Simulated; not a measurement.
# Cs2InNaF5, r2SCAN: a self-consistent calculation at fixed positions

Program: an electronic-structure code (development build), plane waves with its own PAW datasets. The cell is a crystal's, with a point defect. It was generated, and needn't be a real material.

## Input

Lengths are in Å, energies in eV and positions fractional. Keys for the starting density, mixing and convergence are left out.

```yaml
crystal:
  lattice:
    - [0.00806, 4.464914, 4.435457]
    - [4.484752, -0.011826, 4.455343]
    - [4.486052, 4.4861, -0.013126]
  atoms:
    - { symbol: Cs, position: [0.248548, 0.26143, 0.246347] }
    - { symbol: Cs, position: [0.741482, 0.748059, 0.756311] }
    - { symbol: In, position: [0.994367, 0.006155, 0.998356] }
    - { symbol: Na, position: [0.483788, 0.512565, 0.509225] }
    - { symbol: F, position: [0.770804, 0.225606, 0.231193] }
    - { symbol: F, position: [0.231308, 0.773967, 0.774191] }
    - { symbol: F, position: [0.762962, 0.236534, 0.766593] }
    - { symbol: F, position: [0.230292, 0.224894, 0.767488] }
    - { symbol: F, position: [0.771451, 0.765952, 0.225098] }
kpoints:
  mp_grid: { grid: [4, 4, 4], shift: [0.0, 0.5, 0.0] }
magnetization:
  spin_polarized: false
scf:
  occupations: { method: gaussian, width: 0.0469 }
  lower_state_search: "off"
hamiltonian:
  pseudopotentials: { kind: paw }
  xc: r2scan
basis:
  ecutwfc: 500
```

## Result

- Free energy: -22530.4753 eV per cell, -2503.3861 eV per atom (its zero depends on the PAW datasets)
- Energy extrapolated to zero smearing: -22530.4729 eV per cell
- Valence electrons: 75
- k-points at the start of the run: 32
- Spin: not polarised

Electrons near each atom are the smooth valence density's integral over a sphere (radii in Å: Cs 1.40, In 1.40, Na 1.40, F 0.96). The spheres may overlap, only waves up to 11 Å⁻¹ are summed, and the values aren't ionic charges.

| Atom | Electrons |
|---|---|
| Cs 1 | 6.70 |
| Cs 2 | 6.70 |
| In 3 | 11.79 |
| Na 4 | 8.24 |
| F 5 | 6.74 |
| F 6 | 6.75 |
| F 7 | 6.74 |
| F 8 | 6.75 |
| F 9 | 6.74 |

Long-wave Fourier components of the smooth valence density, as its integral over the cell times exp(-iG·r), in electrons:

| h k l | d, Å | Re | Im |
|---|---|---|---|
| 0 0 1 | 5.177 | 7.10 | 7.04 |
| 0 1 0 | 5.175 | 6.28 | -6.20 |
| 1 1 1 | 5.157 | 7.34 | 6.86 |
| 1 0 0 | 5.144 | 6.13 | 6.04 |
| 0 1 1 | 4.481 | 13.6 | -0.17 |
| 1 0 1 | 4.481 | 25.9 | 1.49 |
| 1 1 0 | 4.452 | 13.6 | -0.21 |
| 1 1 2 | 3.172 | 16.1 | 1.67 |
| 0 1 -1 | 3.170 | 16.0 | -1.47 |
| 1 -1 0 | 3.166 | 15.9 | 2.72 |
| 1 2 1 | 3.161 | 5.05 | -1.96 |
| 1 0 -1 | 3.156 | 4.81 | 1.88 |
| 2 1 1 | 3.147 | 15.8 | 1.07 |
| 1 0 2 | 2.707 | 1.67 | -4.58 |

This state isn't known to be the ground state.
